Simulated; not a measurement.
# P, a composed functional: a self-consistent calculation at fixed positions

Program: an electronic-structure code (development build), plane waves with its own PAW datasets. The system is an isolated atom, molecule or cluster in a periodic box.

## Input

Lengths are in Å, energies in eV and positions fractional. Keys for the starting density, mixing and convergence are left out.

```yaml
crystal:
  lattice:
    - [9.016624, 0.0, 0.0]
    - [0.0, 8.728337, 0.0]
    - [0.0, 0.0, 8.620515]
  atoms:
    - { symbol: P, position: [0.5, 0.5, 0.5], spin: 3.0 }
kpoints:
  mp_grid: { grid: [1, 1, 1], shift: [0.0, 0.0, 0.0] }
magnetization:
  spin_polarized: true
scf:
  occupations: { method: fermi_dirac }
hamiltonian:
  pseudopotentials: { kind: paw }
  xc: { exchange: r2scan, correlation: pbe }
basis:
  ecutwfc: 500
```

## Result

- Free energy: -755.7092 eV per cell, -755.7092 eV per atom (its zero depends on the PAW datasets)
- Energy extrapolated to zero smearing: -755.7092 eV per cell
- Valence electrons: 5
- k-points at the start of the run: 1
- Spin: collinear
- Total spin moment of the cell: about 3.0 μB

Electrons near each atom are the smooth valence density's integral over a sphere (radii in Å: P 1.39). The spheres may overlap, only waves up to 11 Å⁻¹ are summed, and the values aren't ionic charges. The spin moments are the program's own, from other spheres that don't overlap.

| Atom | Electrons | Spin moment, μB |
|---|---|---|
| P 1 | 3.75 | 3.00 |

Long-wave Fourier components of the smooth valence density, as its integral over the cell times exp(-iG·r), in electrons:

| h k l | d, Å | Re | Im |
|---|---|---|---|
| 1 0 0 | 9.017 | -4.42 | 0.00 |
| 0 1 0 | 8.728 | -4.39 | 0.00 |
| 0 0 1 | 8.620 | -4.37 | 0.00 |
| 1 1 0 | 6.271 | 3.88 | 0.00 |
| 1 -1 0 | 6.271 | 3.88 | 0.00 |
| 1 0 1 | 6.231 | 3.87 | 0.00 |
| 1 0 -1 | 6.231 | 3.87 | 0.00 |
| 0 1 1 | 6.133 | 3.84 | 0.00 |
| 0 1 -1 | 6.133 | 3.84 | 0.00 |
| 1 1 1 | 5.071 | -3.40 | 0.00 |
| 1 1 -1 | 5.071 | -3.40 | 0.00 |
| 1 -1 1 | 5.071 | -3.40 | 0.00 |
| 1 -1 -1 | 5.071 | -3.40 | 0.00 |
| 2 0 0 | 4.508 | 3.07 | 0.00 |

This state isn't known to be the ground state.
